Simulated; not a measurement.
# O2C2NCl2, HSE06: a self-consistent calculation at fixed positions

Program: an electronic-structure code (development build), plane waves with its own PAW datasets. The system is an isolated atom, molecule or cluster in a periodic box.

## Input

Lengths are in Å, energies in eV and positions fractional. Keys for the starting density, mixing and convergence are left out.

```yaml
crystal:
  lattice:
    - [13.590159, 0.0, 0.0]
    - [0.0, 12.766037, 0.0]
    - [0.0, 0.0, 12.221335]
  atoms:
    - { symbol: O, position: [0.46067452, 0.54412479, 0.56083028], spin: 0.0 }
    - { symbol: C, position: [0.446769069, 0.462469834, 0.483822518], spin: 0.0 }
    - { symbol: "N", position: [0.514862831, 0.391167358, 0.496119438], spin: 0.0 }
    - { symbol: C, position: [0.540477068, 0.51179541, 0.620289711], spin: 1.0 }
    - { symbol: O, position: [0.578323741, 0.409885066, 0.580863371], spin: 0.0 }
    - { symbol: Cl, position: [0.362450842, 0.4671864, 0.379710289], spin: 0.0 }
    - { symbol: Cl, position: [0.637549158, 0.608832642, 0.619746467], spin: 0.0 }
kpoints:
  mp_grid: { grid: [1, 1, 1], shift: [0, 0, 0] }
magnetization:
  spin_polarized: true
scf:
  occupations: { method: fermi_dirac }
hamiltonian:
  pseudopotentials: { kind: paw }
  xc: hse06
basis:
  ecutwfc: 420
```

## Result

- Free energy: -4174.3398 eV per cell, -596.3343 eV per atom (its zero depends on the PAW datasets)
- Valence electrons: 39
- k-points at the start of the run: 1
- Spin: collinear
- Total spin moment of the cell: about 1.0 μB

Electrons near each atom are the smooth valence density's integral over a sphere (radii in Å: O 0.95, C 1.06, N 1.02, Cl 1.28). The spheres may overlap, only waves up to 11 Å⁻¹ are summed, and the values aren't ionic charges. The spin moments are the program's own, from other spheres that don't overlap.

| Atom | Electrons | Spin moment, μB |
|---|---|---|
| O 1 | 5.98 | 0.07 |
| C 2 | 4.84 | 0.00 |
| N 3 | 5.50 | 0.01 |
| C 4 | 4.43 | 0.24 |
| O 5 | 5.89 | 0.07 |
| Cl 6 | 6.35 | 0.00 |
| Cl 7 | 6.29 | 0.08 |

Long-wave Fourier components of the smooth valence density, as the integral over the cell of the density times exp(-iG·r), in electrons:

| h k l | d, Å | Re | Im |
|---|---|---|---|
| 1 0 0 | 13.590 | -32.0 | 1.64 |
| 0 1 0 | 12.766 | -33.7 | -2.40 |
| 0 0 1 | 12.221 | -31.8 | 7.22 |
| 1 1 0 | 9.305 | 25.4 | 2.83 |
| 1 -1 0 | 9.305 | 30.0 | -3.14 |
| 1 0 1 | 9.087 | 18.3 | -7.62 |
| 1 0 -1 | 9.087 | 34.8 | 5.49 |
| 0 1 1 | 8.828 | 24.3 | -2.73 |
| 0 1 -1 | 8.828 | 30.6 | 8.58 |
| 1 1 1 | 7.403 | -12.8 | 1.56 |
| 1 1 -1 | 7.403 | -30.6 | -8.11 |
| 1 -1 1 | 7.403 | -19.3 | 9.16 |
| 1 -1 -1 | 7.403 | -29.3 | -2.77 |
| 2 0 0 | 6.795 | 16.5 | -2.53 |

This state isn't known to be the ground state.
